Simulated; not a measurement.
# Li2Cl4Rh8, PBE +U: a self-consistent calculation at fixed positions

Program: an electronic-structure code (development build), plane waves with its own PAW datasets. The cell is a known structure type with other elements put in, at an estimated volume. It was generated, and needn't be a real material.

## Input

Lengths are in Å, energies in eV and positions fractional. Keys for the starting density, mixing and convergence are left out.

```yaml
crystal:
  lattice:
    - [0.0, 4.98201962, 4.98201962]
    - [4.98201962, 0.0, 4.98201962]
    - [4.98201962, 4.98201962, 0.0]
  atoms:
    - { symbol: Li, position: [0.125, 0.125, 0.125] }
    - { symbol: Li, position: [0.875, 0.875, 0.875] }
    - { symbol: Cl, position: [0.5, 0.5, 0.5] }
    - { symbol: Cl, position: [0.0, 0.5, 0.5] }
    - { symbol: Cl, position: [0.5, 0.5, 0.0] }
    - { symbol: Cl, position: [0.5, 0.0, 0.5] }
    - { symbol: Rh, position: [0.2629, 0.2629, 0.2629], spin: 1.0 }
    - { symbol: Rh, position: [0.2887, 0.7371, 0.7371], spin: 1.0 }
    - { symbol: Rh, position: [0.2629, 0.2629, 0.7113], spin: 1.0 }
    - { symbol: Rh, position: [0.7371, 0.2887, 0.7371], spin: 1.0 }
    - { symbol: Rh, position: [0.7113, 0.2629, 0.2629], spin: 1.0 }
    - { symbol: Rh, position: [0.7371, 0.7371, 0.7371], spin: 1.0 }
    - { symbol: Rh, position: [0.2629, 0.7113, 0.2629], spin: 1.0 }
    - { symbol: Rh, position: [0.7371, 0.7371, 0.2887], spin: 1.0 }
kpoints:
  mp_grid: { grid: [3, 3, 3], shift: [0.0, 0.0, 0.0] }
magnetization:
  spin_polarized: true
scf:
  occupations: { method: cold, width: 0.0313 }
hamiltonian:
  pseudopotentials: { kind: paw }
  xc: pbe
  hubbard:
    projectors: all-electron-ortho-atomic
    sites: [{ species: Rh, l: d, u: 4.61, j: 0.49 }]
total_charge: -1
basis:
  ecutwfc: 420
```

## Result

- Free energy: -55910.0609 eV per cell, -3993.5758 eV per atom (its zero depends on the PAW datasets)
- Energy extrapolated to zero smearing: -55910.0612 eV per cell
- Valence electrons: 171
- k-points at the start of the run: 14 (the crystal's symmetry wasn't imposed)
- Spin: collinear
- Total spin moment of the cell: about 0.0 μB

Electrons near each atom are the smooth valence density's integral over a sphere (radii in Å: Li 1.40, Cl 1.28, Rh 1.40). The spheres may overlap, only waves up to 11 Å⁻¹ are summed, and the values aren't ionic charges. The spin moments are the program's own, from other spheres that don't overlap.

| Atom | Electrons | Spin moment, μB |
|---|---|---|
| Li 1 | 3.24 | 0.00 |
| Li 2 | 3.24 | 0.00 |
| Cl 3 | 6.68 | 0.00 |
| Cl 4 | 6.68 | 0.00 |
| Cl 5 | 6.68 | 0.00 |
| Cl 6 | 6.68 | 0.00 |
| Rh 7 | 16.25 | 1.03 |
| Rh 8 | 16.25 | -1.03 |
| Rh 9 | 16.23 | -1.11 |
| Rh 10 | 16.24 | -1.05 |
| Rh 11 | 16.25 | 1.03 |
| Rh 12 | 16.25 | -1.03 |
| Rh 13 | 16.24 | 1.05 |
| Rh 14 | 16.23 | 1.11 |

Long-wave Fourier components of the smooth valence density, as its integral over the cell times exp(-iG·r), in electrons:

| h k l | d, Å | Re | Im |
|---|---|---|---|
| 0 1 0 | 5.753 | -22.1 | 0.00 |
| 1 0 0 | 5.753 | -22.1 | 0.00 |
| 0 0 1 | 5.753 | -22.0 | 0.00 |
| 1 1 1 | 5.753 | 22.1 | 0.00 |
| 1 -1 0 | 3.523 | 6.57 | 0.00 |
| 0 1 -1 | 3.523 | 6.66 | 0.00 |
| 1 0 -1 | 3.523 | 6.64 | 0.00 |
| 1 1 2 | 3.523 | -6.64 | 0.00 |
| 1 2 1 | 3.523 | -6.57 | 0.00 |
| 2 1 1 | 3.523 | -6.55 | 0.00 |
| 0 1 2 | 3.004 | -5.81 | 0.00 |
| 0 2 1 | 3.004 | -5.75 | 0.00 |
| 1 0 2 | 3.004 | -5.80 | 0.00 |
| 1 1 -1 | 3.004 | 5.80 | 0.00 |

This state isn't known to be the ground state.
